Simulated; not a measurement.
# Sb2Ho5Fe, PBE: a self-consistent calculation at fixed positions

Program: an electronic-structure code (development build), plane waves with its own PAW datasets. The cell is a crystal's, with a point defect. It was generated, and needn't be a real material.

## Input

Lengths are in Å, energies in eV and positions fractional. Keys for the starting density, mixing and convergence are left out.

```yaml
crystal:
  lattice:
    - [8.042396, 0.046605, 0.144216]
    - [-3.980837, 6.856043, 0.035484]
    - [0.073847, 0.063616, 4.211634]
  atoms:
    - { symbol: Sb, position: [0.335435, 0.669398, 0.980318] }
    - { symbol: Sb, position: [0.662321, 0.320497, 0.027338] }
    - { symbol: Ho, position: [0.594748, 0.001577, 0.503575] }
    - { symbol: Ho, position: [0.398486, 0.403164, 0.494654] }
    - { symbol: Ho, position: [0.986751, 0.589754, 0.487945] }
    - { symbol: Fe, position: [0.99058, 0.989738, 0.50067] }
    - { symbol: Ho, position: [0.237621, 0.00301, 0.005922] }
    - { symbol: Ho, position: [0.77541, 0.765229, 0.025836] }
kpoints:
  mp_grid: { grid: [3, 3, 4], shift: [0.5, 0.5, 0.5] }
magnetization:
  spin_polarized: false
scf:
  occupations: { method: fermi_dirac }
  lower_state_search: "off"
hamiltonian:
  pseudopotentials: { kind: paw }
  xc: pbe
basis:
  ecutwfc: 420
```

## Result

- Free energy: -74037.4177 eV per cell, -9254.6772 eV per atom (its zero depends on the PAW datasets)
- Energy extrapolated to zero smearing: -74035.7127 eV per cell
- Valence electrons: 151
- k-points at the start of the run: 18
- Spin: not polarised

Electrons near each atom are the smooth valence density's integral over a sphere (radii in Å: Sb 1.40, Ho 1.40, Fe 1.40). The spheres may overlap, only waves up to 11 Å⁻¹ are summed, and the values aren't ionic charges.

| Atom | Electrons |
|---|---|
| Sb 1 | 13.26 |
| Sb 2 | 13.30 |
| Ho 3 | 18.94 |
| Ho 4 | 18.92 |
| Ho 5 | 18.92 |
| Fe 6 | 15.46 |
| Ho 7 | 19.04 |
| Ho 8 | 19.06 |

Long-wave Fourier components of the smooth valence density, as its integral over the cell times exp(-iG·r), in electrons:

| h k l | d, Å | Re | Im |
|---|---|---|---|
| 1 0 0 | 6.973 | -6.45 | 1.53 |
| 1 -1 0 | 6.907 | 9.72 | -20.3 |
| 0 1 0 | 6.877 | 10.9 | 18.2 |
| 0 0 1 | 4.208 | -7.54 | -5.17 |
| 2 -1 0 | 4.019 | 4.62 | -22.2 |
| 1 1 0 | 4.001 | -1.75 | 22.2 |
| 1 -2 0 | 3.964 | 16.0 | -1.76 |
| 1 0 1 | 3.678 | -5.79 | -3.14 |
| 0 1 1 | 3.639 | 4.77 | 15.3 |
| 1 -1 1 | 3.618 | -1.56 | -17.2 |
| 1 -1 -1 | 3.570 | 6.76 | -13.1 |
| 0 1 -1 | 3.542 | 4.65 | 12.9 |
| 1 0 -1 | 3.532 | -13.6 | -0.81 |
| 2 0 0 | 3.486 | -1.18 | 6.60 |

This state isn't known to be the ground state.
